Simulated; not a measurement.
# Cu2F4, revPBE0: a self-consistent calculation at fixed positions

Program: an electronic-structure code (development build), plane waves with its own PAW datasets. The cell matches entry 9009094 of the Crystallography Open Database, at 0.979 times its volume per atom.

## Input

Lengths are in Å, energies in eV and positions fractional. Keys for the starting density, mixing and convergence are left out.

```yaml
crystal:
  lattice:
    - [4.55691922, 0.0, 0.0]
    - [0.0, 4.50727958, 0.0]
    - [-0.38284078, 0.0, 3.27376424]
  atoms:
    - { symbol: Cu, position: [0.0, 0.0, 0.0], spin: 1.0 }
    - { symbol: Cu, position: [0.5, 0.5, 0.5], spin: -1.0 }
    - { symbol: F, position: [0.3, 0.3, 0.044] }
    - { symbol: F, position: [0.2, 0.8, 0.456] }
    - { symbol: F, position: [0.7, 0.7, 0.956] }
    - { symbol: F, position: [0.8, 0.2, 0.544] }
kpoints:
  mp_grid: { grid: [2, 2, 3], shift: [0, 0, 0] }
magnetization:
  spin_polarized: true
scf:
  occupations: { method: methfessel_paxton, width: 0.1266 }
hamiltonian:
  pseudopotentials: { kind: paw }
  xc: revpbe0
basis:
  ecutwfc: 420
```

## Result

The hybrid ran on the mesh above. Its free energy and density were then corrected to a 4×4×6 mesh, by adding the change that a revPBE run showed between the two meshes.

- Free energy: -16491.1582 eV per cell, -2748.5264 eV per atom (its zero depends on the PAW datasets)
- Valence electrons: 66
- k-points at the start of the run: 8
- Spin: collinear
- Total spin moment of the cell: about 0.0 μB

Electrons near each atom are the smooth valence density's integral over a sphere (radii in Å: Cu 1.40, F 0.96). The spheres may overlap, only waves up to 11 Å⁻¹ are summed, and the values aren't ionic charges. The spin moments are the program's own, from other spheres that don't overlap.

| Atom | Electrons | Spin moment, μB |
|---|---|---|
| Cu 1 | 18.90 | 0.82 |
| Cu 2 | 18.90 | -0.82 |
| F 3 | 6.79 | 0.00 |
| F 4 | 6.79 | 0.00 |
| F 5 | 6.79 | 0.00 |
| F 6 | 6.79 | 0.00 |

Long-wave Fourier components of the smooth valence density, as its integral over the cell times exp(-iG·r), in electrons:

| h k l | d, Å | Re | Im |
|---|---|---|---|
| 1 1 0 | 3.194 | 31.6 | 0.00 |
| 1 -1 0 | 3.194 | 31.6 | 0.00 |
| 1 0 -1 | 2.812 | 27.1 | 0.00 |
| 0 1 1 | 2.649 | 21.1 | 0.00 |
| 0 1 -1 | 2.649 | 21.1 | 0.00 |
| 1 0 1 | 2.517 | 15.5 | 0.00 |
| 1 1 -1 | 2.386 | -17.9 | 0.00 |
| 1 -1 -1 | 2.386 | 17.9 | 0.00 |
| 2 0 0 | 2.263 | 10.2 | 0.00 |
| 0 2 0 | 2.254 | 10.2 | 0.00 |
| 1 1 1 | 2.198 | -14.0 | 0.00 |
| 1 -1 1 | 2.198 | 14.0 | 0.00 |
| 2 1 0 | 2.022 | 9.17 | 0.00 |
| 2 -1 0 | 2.022 | -9.17 | 0.00 |

This state isn't known to be the ground state.
